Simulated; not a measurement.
# F6Cs2Cu, PBE: a self-consistent calculation at fixed positions

Program: an electronic-structure code (development build), plane waves with its own PAW datasets. The cell matches entry 1540258 of the Crystallography Open Database, at 1.020 times its volume per atom.

## Input

Lengths are in Å, energies in eV and positions fractional. Keys for the starting density, mixing and convergence are left out.

```yaml
crystal:
  lattice:
    - [-3.15817135, 3.15817135, 4.46328984]
    - [3.15817135, -3.15817135, 4.46328984]
    - [3.15817135, 3.15817135, -4.46328984]
  atoms:
    - { symbol: F, position: [0.199, 0.199, 0.0] }
    - { symbol: F, position: [0.801, 0.801, 0.0] }
    - { symbol: F, position: [0.197, 0.197, 0.394] }
    - { symbol: F, position: [0.197, 0.803, 0.0] }
    - { symbol: F, position: [0.803, 0.803, 0.606] }
    - { symbol: F, position: [0.803, 0.197, 0.0] }
    - { symbol: Cs, position: [0.75, 0.25, 0.5] }
    - { symbol: Cs, position: [0.25, 0.75, 0.5] }
    - { symbol: Cu, position: [0.0, 0.0, 0.0] }
kpoints:
  mp_grid: { grid: [4, 4, 4], shift: [0.0, 0.0, 0.0] }
magnetization:
  spin_polarized: true
scf:
  occupations: { method: gaussian, width: 0.1806 }
hamiltonian:
  pseudopotentials: { kind: paw }
  xc: pbe
basis:
  ecutwfc: 420
```

## Result

- Free energy: -22817.7563 eV per cell, -2535.3063 eV per atom (its zero depends on the PAW datasets)
- Energy extrapolated to zero smearing: -22817.7084 eV per cell
- Valence electrons: 79
- k-points at the start of the run: 36 (the crystal's symmetry wasn't imposed)
- Spin: collinear
- Total spin moment of the cell: about 1.0 μB

Electrons near each atom are the smooth valence density's integral over a sphere (radii in Å: F 0.96, Cs 1.40, Cu 1.40). The spheres may overlap, only waves up to 11 Å⁻¹ are summed, and the values aren't ionic charges. The spin moments are the program's own, from other spheres that don't overlap.

| Atom | Electrons | Spin moment, μB |
|---|---|---|
| F 1 | 6.69 | 0.09 |
| F 2 | 6.69 | 0.09 |
| F 3 | 6.69 | 0.07 |
| F 4 | 6.69 | 0.07 |
| F 5 | 6.69 | 0.07 |
| F 6 | 6.69 | 0.07 |
| Cs 7 | 6.66 | 0.00 |
| Cs 8 | 6.66 | 0.00 |
| Cu 9 | 21.39 | 0.51 |

Long-wave Fourier components of the smooth valence density, as its integral over the cell times exp(-iG·r), in electrons:

| h k l | d, Å | Re | Im |
|---|---|---|---|
| 0 1 0 | 5.156 | 29.4 | 0.00 |
| 0 1 -1 | 5.156 | 29.4 | 0.00 |
| 1 0 0 | 5.156 | 29.4 | 0.00 |
| 1 0 -1 | 5.156 | 29.4 | 0.00 |
| 0 0 1 | 4.466 | 21.0 | 0.00 |
| 1 -1 0 | 4.466 | 21.0 | 0.00 |
| 1 1 -1 | 4.463 | 20.8 | 0.00 |
| 1 -1 1 | 3.158 | 14.7 | 0.00 |
| 1 -1 -1 | 3.158 | 14.7 | 0.00 |
| 2 0 -1 | 3.157 | 14.5 | 0.00 |
| 0 2 -1 | 3.157 | 14.5 | 0.00 |
| 1 1 0 | 3.157 | 14.5 | 0.00 |
| 1 1 -2 | 3.157 | 14.5 | 0.00 |
| 0 1 1 | 2.693 | 11.4 | 0.00 |

This state isn't known to be the ground state.
